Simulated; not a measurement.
# O3PbTi, a composed functional: a self-consistent calculation at fixed positions

Program: an electronic-structure code (development build), plane waves with its own PAW datasets. The cell is strained, with displaced atoms. It was generated, and needn't be a real material.

## Input

Lengths are in Å, energies in eV and positions fractional. Keys for the starting density, mixing and convergence are left out.

```yaml
crystal:
  lattice:
    - [4.16466712, -0.00776432, -0.03607605]
    - [-0.00776432, 4.0234559, 0.01175311]
    - [-0.0382098, 0.01244826, 4.18735503]
  atoms:
    - { symbol: O, position: [0.49755915, 0.98406182, 0.63982529] }
    - { symbol: O, position: [0.0083383, 0.50104373, 0.60688225] }
    - { symbol: O, position: [0.49846101, 0.52683761, 0.13701015] }
    - { symbol: Pb, position: [0.00641319, 0.98529868, 0.00603972] }
    - { symbol: Ti, position: [0.48173946, 0.51064974, 0.52619148], spin: 1.0 }
kpoints:
  mp_grid: { grid: [3, 3, 3], shift: [0, 0, 0] }
magnetization:
  spin_polarized: true
scf:
  occupations: { method: fermi_dirac }
hamiltonian:
  pseudopotentials: { kind: paw }
  xc:
    exchange: pbe
    correlation: pbe
    exx: { coeff: 0.444, omega: 0.172 }
basis:
  ecutwfc: 420
```

## Result

The hybrid ran on the mesh above. Its free energy and density were then corrected to a 4×5×4 mesh, by adding the change that a PBE run showed between the two meshes.

- Free energy: -16116.4888 eV per cell, -3223.2978 eV per atom (its zero depends on the PAW datasets)
- Valence electrons: 44
- k-points at the start of the run: 14
- Spin: collinear, with every site's spin moment under 0.01 μB

Electrons near each atom are the smooth valence density's integral over a sphere (radii in Å: O 0.95, Pb 1.40, Ti 1.40). The spheres may overlap, only waves up to 11 Å⁻¹ are summed, and the values aren't ionic charges.

| Atom | Electrons |
|---|---|
| O 1 | 5.72 |
| O 2 | 5.69 |
| O 3 | 5.84 |
| Pb 4 | 11.70 |
| Ti 5 | 11.98 |

Long-wave Fourier components of the smooth valence density, as the integral over the cell of the density times exp(-iG·r), in electrons:

| h k l | d, Å | Re | Im |
|---|---|---|---|
| 0 0 1 | 4.187 | -3.08 | 4.38 |
| 1 0 0 | 4.164 | -4.25 | -1.81 |
| 0 1 0 | 4.023 | -4.25 | 2.89 |
| 1 0 -1 | 2.979 | 10.4 | -0.63 |
| 1 0 1 | 2.927 | 10.8 | 2.02 |
| 0 1 1 | 2.909 | 11.9 | 2.94 |
| 1 -1 0 | 2.899 | 9.33 | 1.72 |
| 0 1 -1 | 2.893 | 11.6 | -2.21 |
| 1 1 0 | 2.888 | 9.49 | -0.26 |
| 1 -1 -1 | 2.402 | 7.94 | 5.77 |
| 1 1 -1 | 2.386 | 8.06 | 7.16 |
| 1 1 1 | 2.368 | 7.38 | -7.62 |
| 1 -1 1 | 2.365 | 7.64 | -9.05 |
| 0 0 2 | 2.093 | 8.93 | -11.5 |

This state isn't known to be the ground state. A hybrid can settle in a wrong state on a partly filled d or f shell, so these values are doubtful.
